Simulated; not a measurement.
# La2O12Ba4Os2, r2SCAN: a self-consistent calculation at fixed positions

Program: an electronic-structure code (development build), plane waves with its own PAW datasets. The cell is a slab in vacuum. It was generated, and needn't be a real material.

## Input

Lengths are in Å, energies in eV and positions fractional. Keys for the starting density, mixing and convergence are left out.

```yaml
crystal:
  lattice:
    - [6.019972, 0.0, 0.0]
    - [-0.071718, 8.470343, 0.0]
    - [0.0, 0.0, 21.21930973]
  atoms:
    - { symbol: La, position: [0.117514, 0.613761, 0.46679843] }
    - { symbol: La, position: [0.615493, 0.110812, 0.61019114] }
    - { symbol: O, position: [0.092633, 0.882462, 0.47426932] }
    - { symbol: O, position: [0.58861, 0.379042, 0.61717248] }
    - { symbol: O, position: [0.131604, 0.337544, 0.46103612] }
    - { symbol: O, position: [0.632666, 0.832313, 0.6035267] }
    - { symbol: O, position: [0.914418, 0.103793, 0.39496997] }
    - { symbol: O, position: [0.405668, 0.601318, 0.53867265] }
    - { symbol: O, position: [0.820458, 0.621688, 0.39656414] }
    - { symbol: O, position: [0.32118, 0.113157, 0.54191577] }
    - { symbol: Ba, position: [0.621207, 0.858344, 0.46942163] }
    - { symbol: Ba, position: [0.11923, 0.354341, 0.6135674] }
    - { symbol: Ba, position: [0.61334, 0.36115, 0.46553987] }
    - { symbol: Ba, position: [0.107173, 0.857756, 0.60858241] }
    - { symbol: Os, position: [0.110298, 0.112944, 0.46610432] }
    - { symbol: Os, position: [0.607433, 0.612765, 0.6126084] }
    - { symbol: O, position: [0.362921, 0.099996, 0.4062089] }
    - { symbol: O, position: [0.86224, 0.589682, 0.55520929] }
    - { symbol: O, position: [0.366205, 0.63372, 0.38282752] }
    - { symbol: O, position: [0.872882, 0.128747, 0.52542627] }
kpoints:
  mp_grid: { grid: [3, 2, 1], shift: [0.5, 0.0, 0.0] }
magnetization:
  spin_polarized: false
scf:
  occupations: { method: fermi_dirac }
hamiltonian:
  pseudopotentials: { kind: paw }
  xc: r2scan
basis:
  ecutwfc: 500
efield:
  axis: 3
  dipole_correction: true
```

## Result

- Free energy: -66008.5801 eV per cell, -3300.4290 eV per atom (its zero depends on the PAW datasets)
- Energy extrapolated to zero smearing: -66008.2490 eV per cell
- Valence electrons: 166
- k-points at the start of the run: 4
- Spin: not polarised

Electrons near each atom are the smooth valence density's integral over a sphere (radii in Å: La 1.40, O 0.95, Ba 1.40, Os 1.40). The spheres may overlap, only waves up to 11 Å⁻¹ are summed, and the values aren't ionic charges.

| Atom | Electrons |
|---|---|
| La 1 | 8.43 |
| La 2 | 8.37 |
| O 3 | 5.72 |
| O 4 | 5.70 |
| O 5 | 5.71 |
| O 6 | 5.75 |
| O 7 | 5.50 |
| O 8 | 5.67 |
| O 9 | 5.43 |
| O 10 | 5.71 |
| Ba 11 | 7.33 |
| Ba 12 | 7.33 |
| Ba 13 | 7.31 |
| Ba 14 | 7.33 |
| Os 15 | 15.49 |
| Os 16 | 15.25 |
| O 17 | 5.50 |
| O 18 | 5.67 |
| O 19 | 5.37 |
| O 20 | 5.75 |

Long-wave Fourier components of the smooth valence density, as the integral over the cell of the density times exp(-iG·r), in electrons:

| h k l | d, Å | Re | Im |
|---|---|---|---|
| 0 0 1 | 21.219 | -143 | 16.3 |
| 0 0 2 | 10.610 | 85.7 | -20.3 |
| 0 1 0 | 8.470 | -0.18 | 0.39 |
| 0 1 1 | 7.867 | -4.59 | -4.82 |
| 0 1 -1 | 7.867 | 1.06 | 6.77 |
| 0 0 3 | 7.073 | -22.9 | 9.18 |
| 0 1 2 | 6.620 | 12.0 | 5.11 |
| 0 1 -2 | 6.620 | 0.76 | -13.8 |
| 1 0 0 | 6.020 | -0.07 | -0.35 |
| 1 0 1 | 5.791 | -13.5 | -9.48 |
| 1 0 -1 | 5.791 | 7.21 | 14.8 |
| 0 1 3 | 5.429 | -18.5 | -1.93 |
| 0 1 -3 | 5.429 | -2.79 | 17.6 |
| 0 0 4 | 5.305 | -19.5 | 9.46 |

This state isn't known to be the ground state.
